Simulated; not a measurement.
# Ni5Yb, PBE: a self-consistent calculation at fixed positions

Program: an electronic-structure code (development build), plane waves with its own PAW datasets. The cell is a known structure type with other elements put in, then strained and with its atoms displaced. It was generated, and needn't be a real material.

## Input

Lengths are in Å, energies in eV and positions fractional. Keys for the starting density, mixing and convergence are left out.

```yaml
crystal:
  lattice:
    - [2.454703, 4.266931, -0.005418]
    - [-2.48508, 4.284469, 0.002637]
    - [-0.006521, -0.0013, 3.973137]
  atoms:
    - { symbol: Ni, position: [0.326752, 0.33254, 0.000691], spin: 2.0 }
    - { symbol: Ni, position: [0.635108, 0.681769, 0.999905], spin: 2.0 }
    - { symbol: Ni, position: [0.493508, 0.524403, 0.485072], spin: 2.0 }
    - { symbol: Ni, position: [0.501238, 0.012297, 0.492472], spin: 2.0 }
    - { symbol: Ni, position: [0.01109, 0.483398, 0.503011], spin: 2.0 }
    - { symbol: Yb, position: [0.982427, 0.02951, 0.995273], spin: 1.0 }
kpoints:
  mp_grid: { grid: [4, 4, 5], shift: [0.0, 0.0, 0.0] }
magnetization:
  spin_polarized: true
scf:
  occupations: { method: fermi_dirac }
hamiltonian:
  pseudopotentials: { kind: paw }
  xc: pbe
basis:
  ecutwfc: 420
```

## Result

- Free energy: -42994.8259 eV per cell, -7165.8043 eV per atom (its zero depends on the PAW datasets)
- Energy extrapolated to zero smearing: -42994.6292 eV per cell
- Valence electrons: 114
- k-points at the start of the run: 42
- Spin: collinear
- Total spin moment of the cell: about 2.5 μB

Electrons near each atom are the smooth valence density's integral over a sphere (radii in Å: Ni 1.38, Yb 1.40). The spheres may overlap, only waves up to 11 Å⁻¹ are summed, and the values aren't ionic charges. The spin moments are the program's own, from other spheres that don't overlap.

| Atom | Electrons | Spin moment, μB |
|---|---|---|
| Ni 1 | 17.85 | 0.44 |
| Ni 2 | 17.82 | 0.44 |
| Ni 3 | 17.84 | 0.51 |
| Ni 4 | 17.84 | 0.49 |
| Ni 5 | 17.80 | 0.52 |
| Yb 6 | 22.08 | 0.34 |

Long-wave Fourier components of the smooth valence density, as its integral over the cell times exp(-iG·r), in electrons:

| h k l | d, Å | Re | Im |
|---|---|---|---|
| 0 1 0 | 4.290 | -10.4 | -3.41 |
| 1 1 0 | 4.276 | -10.9 | -3.54 |
| 1 0 0 | 4.264 | -13.7 | -1.56 |
| 0 0 1 | 3.973 | 3.81 | -1.36 |
| 0 1 1 | 2.919 | 17.0 | -1.18 |
| 0 1 -1 | 2.912 | 16.6 | -2.88 |
| 1 0 -1 | 2.912 | 14.4 | -1.31 |
| 1 1 -1 | 2.912 | 16.8 | -0.97 |
| 1 1 1 | 2.909 | 16.8 | -1.70 |
| 1 0 1 | 2.902 | 14.1 | 3.97 |
| 1 2 0 | 2.477 | 26.5 | 3.92 |
| 1 -1 0 | 2.470 | 25.3 | 11.7 |
| 2 1 0 | 2.461 | 25.8 | 5.39 |
| 0 2 0 | 2.145 | 31.2 | -6.19 |

This state isn't known to be the ground state.
